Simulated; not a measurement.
# Ho2Ta2O8, r2SCAN: a self-consistent calculation at fixed positions

Program: an electronic-structure code (development build), plane waves with its own PAW datasets. The cell is a known structure type with other elements put in, at an estimated volume. It was generated, and needn't be a real material.

## Input

Lengths are in Å, energies in eV and positions fractional. Keys for the starting density, mixing and convergence are left out.

```yaml
crystal:
  lattice:
    - [3.843886, 0.0, 0.0]
    - [1.921943, -7.150653, 0.0]
    - [0.0, 0.0, -5.529167]
  atoms:
    - { symbol: Ho, position: [0.16834, 0.66332, 0.8212] }
    - { symbol: Ho, position: [0.83166, 0.33668, 0.3212] }
    - { symbol: Ta, position: [0.41532, 0.16936, 0.7826] }
    - { symbol: Ta, position: [0.58468, 0.83064, 0.2826] }
    - { symbol: O, position: [0.30139, 0.39722, 0.5782] }
    - { symbol: O, position: [0.69861, 0.60278, 0.0782] }
    - { symbol: O, position: [0.33832, 0.32336, 0.0494] }
    - { symbol: O, position: [0.66168, 0.67664, 0.5494] }
    - { symbol: O, position: [0.46864, 0.06272, 0.4408] }
    - { symbol: O, position: [0.53136, 0.93728, 0.9408] }
    - { symbol: O, position: [0.91459, 0.17082, 0.75] }
    - { symbol: O, position: [0.08541, 0.82918, 0.25] }
kpoints:
  mp_grid: { grid: [5, 3, 3], shift: [0.5, 0.5, 0.5] }
magnetization:
  spin_polarized: false
scf:
  occupations: { method: fermi_dirac }
  lower_state_search: standard
hamiltonian:
  pseudopotentials: { kind: paw }
  xc: r2scan
basis:
  ecutwfc: 500
```

## Result

- Free energy: -47111.3755 eV per cell, -3925.9480 eV per atom (its zero depends on the PAW datasets)
- Energy extrapolated to zero smearing: -47111.0161 eV per cell
- Valence electrons: 116
- k-points at the start of the run: 16
- Spin: not polarised

Electrons near each atom are the smooth valence density's integral over a sphere (radii in Å: Ho 1.40, Ta 1.40, O 0.95). The spheres may overlap, only waves up to 11 Å⁻¹ are summed, and the values aren't ionic charges.

| Atom | Electrons |
|---|---|
| Ho 1 | 18.68 |
| Ho 2 | 18.68 |
| Ta 3 | 12.42 |
| Ta 4 | 12.42 |
| O 5 | 5.79 |
| O 6 | 5.79 |
| O 7 | 5.82 |
| O 8 | 5.82 |
| O 9 | 5.87 |
| O 10 | 5.87 |
| O 11 | 5.88 |
| O 12 | 5.88 |

Long-wave Fourier components of the smooth valence density, as the integral over the cell of the density times exp(-iG·r), in electrons:

| h k l | d, Å | Re | Im |
|---|---|---|---|
| 0 1 0 | 7.151 | -7.06 | 0.00 |
| 0 1 1 | 4.374 | -2.01 | 9.40 |
| 0 1 -1 | 4.374 | 2.01 | 9.40 |
| 1 0 0 | 3.712 | -8.50 | 0.00 |
| 1 1 0 | 3.712 | -8.50 | 0.00 |
| 0 2 0 | 3.575 | -23.5 | 0.00 |
| 1 0 1 | 3.082 | 24.4 | -9.72 |
| 1 0 -1 | 3.082 | -24.4 | -9.72 |
| 1 1 1 | 3.082 | -24.4 | 9.72 |
| 1 1 -1 | 3.082 | 24.4 | 9.72 |
| 0 2 1 | 3.002 | 35.6 | -7.34 |
| 0 2 -1 | 3.002 | -35.6 | -7.34 |
| 1 2 0 | 2.992 | -17.8 | 0.00 |
| 1 -1 0 | 2.992 | -17.8 | 0.00 |

This state isn't known to be the ground state. Spin polarisation was switched off, and a magnetic state may lie much lower.
